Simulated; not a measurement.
# Sr2Ni2O3, r2SCAN +U: a self-consistent calculation at fixed positions

Program: an electronic-structure code (development build), plane waves with its own PAW datasets. The cell is a crystal's, with a point defect. It was generated, and needn't be a real material.

## Input

Lengths are in Å, energies in eV and positions fractional. Keys for the starting density, mixing and convergence are left out.

```yaml
crystal:
  lattice:
    - [3.566831, 0.008296, 0.007723]
    - [1.764462, -8.187924, -0.018267]
    - [-0.008443, -0.010589, -3.92877]
  atoms:
    - { symbol: Sr, position: [0.317674, 0.344168, 0.749637], spin: 0.0 }
    - { symbol: Sr, position: [0.644698, 0.65788, 0.26418], spin: 0.0 }
    - { symbol: Ni, position: [0.091441, 0.877817, 0.732944], spin: 2.0 }
    - { symbol: Ni, position: [0.899098, 0.097434, 0.203257], spin: -2.0 }
    - { symbol: O, position: [0.963855, 0.10212, 0.752044], spin: 0.0 }
    - { symbol: O, position: [0.091748, 0.894599, 0.212702], spin: 0.0 }
    - { symbol: O, position: [0.797831, 0.343533, 0.276617], spin: 0.0 }
kpoints:
  mp_grid: { grid: [5, 3, 5], shift: [0.0, 0.5, 0.5] }
magnetization:
  spin_polarized: true
scf:
  occupations: { method: fermi_dirac }
hamiltonian:
  pseudopotentials: { kind: paw }
  xc: r2scan
  hubbard:
    projectors: all-electron-ortho-atomic
    sites: [{ species: Ni, l: d, u_eff: 6.39 }]
basis:
  ecutwfc: 500
```

## Result

- Free energy: -20504.9412 eV per cell, -2929.2773 eV per atom (its zero depends on the PAW datasets)
- Energy extrapolated to zero smearing: -20504.9225 eV per cell
- Valence electrons: 74
- k-points at the start of the run: 38
- Spin: collinear
- Total spin moment of the cell: about -1.5 μB

Electrons near each atom are the smooth valence density's integral over a sphere (radii in Å: Sr 1.40, Ni 1.38, O 0.95). The spheres may overlap, only waves up to 11 Å⁻¹ are summed, and the values aren't ionic charges. The spin moments are the program's own, from other spheres that don't overlap.

| Atom | Electrons | Spin moment, μB |
|---|---|---|
| Sr 1 | 8.07 | -0.01 |
| Sr 2 | 8.10 | -0.04 |
| Ni 3 | 18.09 | 0.76 |
| Ni 4 | 18.47 | -1.58 |
| O 5 | 5.81 | -0.05 |
| O 6 | 5.84 | -0.14 |
| O 7 | 5.66 | -0.04 |

Long-wave Fourier components of the smooth valence density, as its integral over the cell times exp(-iG·r), in electrons:

| h k l | d, Å | Re | Im |
|---|---|---|---|
| 0 1 0 | 8.192 | 22.9 | -2.60 |
| 0 2 0 | 4.096 | 1.35 | 6.14 |
| 0 0 1 | 3.929 | 2.51 | -3.95 |
| 0 1 1 | 3.550 | -3.03 | -0.43 |
| 0 1 -1 | 3.535 | 11.0 | -4.58 |
| 1 0 0 | 3.489 | 28.5 | 3.13 |
| 1 1 0 | 3.482 | 36.4 | -2.90 |
| 1 -1 0 | 2.993 | 16.4 | -1.46 |
| 1 2 0 | 2.980 | 28.8 | 3.30 |
| 0 2 1 | 2.843 | -18.5 | -6.33 |
| 0 2 -1 | 2.828 | 22.3 | -2.45 |
| 0 3 0 | 2.731 | -2.92 | -3.99 |
| 1 0 -1 | 2.615 | -18.8 | 0.26 |
| 1 1 -1 | 2.610 | 13.3 | 3.88 |

This state isn't known to be the ground state.
